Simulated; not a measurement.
# Na6Mo2O6N2, RPBE: a self-consistent calculation at fixed positions

Program: an electronic-structure code (development build), plane waves with its own PAW datasets. The cell is disordered. It was generated, and needn't be a real material.

## Input

Lengths are in Å, energies in eV and positions fractional. Keys for the starting density, mixing and convergence are left out.

```yaml
crystal:
  lattice:
    - [5.807229, 0.311321, 0.379307]
    - [0.170834, 5.818427, -0.876773]
    - [-1.067422, -0.401338, 8.187385]
  atoms:
    - { symbol: Na, position: [0.790354, 0.320196, 0.776433] }
    - { symbol: Na, position: [0.603878, 0.031649, 0.438476] }
    - { symbol: Na, position: [0.65748, 0.092679, 0.07501] }
    - { symbol: Na, position: [0.206114, 0.717795, 0.477079] }
    - { symbol: Mo, position: [0.150137, 0.136606, 0.226628] }
    - { symbol: Mo, position: [0.037406, 0.768891, 0.898846] }
    - { symbol: O, position: [0.422865, 0.471808, 0.249174] }
    - { symbol: O, position: [0.603944, 0.70328, 0.899073] }
    - { symbol: O, position: [0.813641, 0.853725, 0.659224] }
    - { symbol: O, position: [0.284692, 0.320225, 0.534702] }
    - { symbol: Na, position: [0.817007, 0.59837, 0.198213] }
    - { symbol: Na, position: [0.304355, 0.124828, 0.776293] }
    - { symbol: "N", position: [0.99469, 0.196385, 0.501152] }
    - { symbol: "N", position: [0.338974, 0.53858, 0.736131] }
    - { symbol: O, position: [0.598195, 0.470023, 0.479274] }
    - { symbol: O, position: [0.365504, 0.767316, 0.208042] }
kpoints:
  mp_grid: { grid: [3, 3, 3], shift: [0.0, 0.0, 0.5] }
magnetization:
  spin_polarized: false
scf:
  occupations: { method: fermi_dirac, width: 0.0289 }
  lower_state_search: "off"
hamiltonian:
  pseudopotentials: { kind: paw }
  xc: rpbe
basis:
  ecutwfc: 420
```

## Result

- Free energy: -23024.1516 eV per cell, -1439.0095 eV per atom (its zero depends on the PAW datasets)
- Energy extrapolated to zero smearing: -23024.1320 eV per cell
- Valence electrons: 128
- k-points at the start of the run: 14
- Spin: not polarised

Electrons near each atom are the smooth valence density's integral over a sphere (radii in Å: Na 1.40, Mo 1.40, O 0.95, N 1.02). The spheres may overlap, only waves up to 11 Å⁻¹ are summed, and the values aren't ionic charges.

| Atom | Electrons |
|---|---|
| Na 1 | 8.24 |
| Na 2 | 8.28 |
| Na 3 | 8.31 |
| Na 4 | 8.25 |
| Mo 5 | 12.08 |
| Mo 6 | 12.03 |
| O 7 | 5.32 |
| O 8 | 5.35 |
| O 9 | 5.36 |
| O 10 | 5.36 |
| Na 11 | 8.21 |
| Na 12 | 8.23 |
| N 13 | 4.35 |
| N 14 | 4.30 |
| O 15 | 5.27 |
| O 16 | 5.38 |

Long-wave Fourier components of the smooth valence density, as its integral over the cell times exp(-iG·r), in electrons:

| h k l | d, Å | Re | Im |
|---|---|---|---|
| 0 0 1 | 8.089 | -4.64 | -2.33 |
| 1 0 0 | 5.804 | -2.38 | -4.59 |
| 0 1 0 | 5.758 | 3.77 | 1.62 |
| 0 1 -1 | 5.195 | 6.70 | 11.5 |
| 1 0 -1 | 4.841 | 10.5 | 2.84 |
| 1 0 1 | 4.600 | 1.40 | 14.4 |
| 0 1 1 | 4.310 | 2.54 | 8.47 |
| 1 1 0 | 4.216 | 4.01 | 3.11 |
| 1 1 -1 | 4.054 | 6.48 | -4.10 |
| 0 0 2 | 4.045 | -9.86 | 3.87 |
| 1 -1 0 | 3.970 | 6.25 | -5.98 |
| 1 -1 1 | 3.711 | 3.13 | -10.6 |
| 0 1 -2 | 3.663 | 13.9 | 8.31 |
| 1 1 1 | 3.488 | -11.8 | -2.93 |

This state isn't known to be the ground state.
